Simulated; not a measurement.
# TlPr3, PBE +U: a self-consistent calculation at fixed positions

Program: an electronic-structure code (development build), plane waves with its own PAW datasets. The cell is strained, with displaced atoms. It was generated, and needn't be a real material.

## Input

Lengths are in Å, energies in eV and positions fractional. Keys for the starting density, mixing and convergence are left out.

```yaml
crystal:
  lattice:
    - [5.003506, -0.007652, 0.009656]
    - [-0.007652, 4.939795, -0.020477]
    - [0.009656, -0.020477, 5.007878]
  atoms:
    - { symbol: Tl, position: [0.975838, 0.013115, 0.007579] }
    - { symbol: Pr, position: [0.08015, 0.499047, 0.501979], spin: 1.4 }
    - { symbol: Pr, position: [0.566825, 0.995219, 0.533002], spin: 1.4 }
    - { symbol: Pr, position: [0.539381, 0.458237, 0.00107], spin: 1.4 }
  symmetry: { detect: false, time_reversal: true }
kpoints:
  mp_grid: { grid: [4, 4, 4], shift: [0.0, 0.0, 0.0] }
magnetization:
  spin_polarized: true
scf:
  occupations: { method: tetrahedron }
hamiltonian:
  pseudopotentials: { kind: paw }
  xc: pbe
  hubbard:
    projectors: all-electron-ortho-atomic
    sites: [{ species: Pr, l: f, u_eff: 6.14 }]
basis:
  ecutwfc: 420
```

## Result

- Free energy: -32246.2427 eV per cell, -8061.5607 eV per atom (its zero depends on the PAW datasets)
- Valence electrons: 52
- k-points at the start of the run: 36
- Spin: collinear
- Total spin moment of the cell: about 7.7 μB

Electrons near each atom are the smooth valence density's integral over a sphere (radii in Å: Tl 1.40, Pr 1.40). The spheres may overlap, only waves up to 11 Å⁻¹ are summed, and the values aren't ionic charges. The spin moments are the program's own, from other spheres that don't overlap.

| Atom | Electrons | Spin moment, μB |
|---|---|---|
| Tl 1 | 11.42 | -0.02 |
| Pr 2 | 10.45 | 2.34 |
| Pr 3 | 10.49 | 2.26 |
| Pr 4 | 10.49 | 2.24 |

Long-wave Fourier components of the smooth valence density, as its integral over the cell times exp(-iG·r), in electrons:

| h k l | d, Å | Re | Im |
|---|---|---|---|
| 0 0 1 | 5.008 | 1.14 | 1.48 |
| 1 0 0 | 5.003 | 0.75 | 3.14 |
| 0 1 0 | 4.940 | 1.25 | -3.01 |
| 1 0 1 | 3.546 | 1.10 | 1.91 |
| 1 0 -1 | 3.533 | 2.06 | 5.00 |
| 0 1 -1 | 3.531 | 1.79 | -3.55 |
| 1 -1 0 | 3.521 | 1.80 | 4.80 |
| 1 1 0 | 3.510 | 2.67 | 6.45 |
| 0 1 1 | 3.502 | 1.63 | -1.60 |
| 1 -1 1 | 2.892 | 19.7 | -7.17 |
| 1 1 -1 | 2.878 | 21.5 | -2.50 |
| 1 1 1 | 2.870 | 20.5 | -5.26 |
| 1 -1 -1 | 2.869 | 20.3 | -4.39 |
| 0 0 2 | 2.504 | 17.5 | -2.36 |

This state isn't known to be the ground state. An open f shell has many self-consistent states, and a run often ends in a higher one.
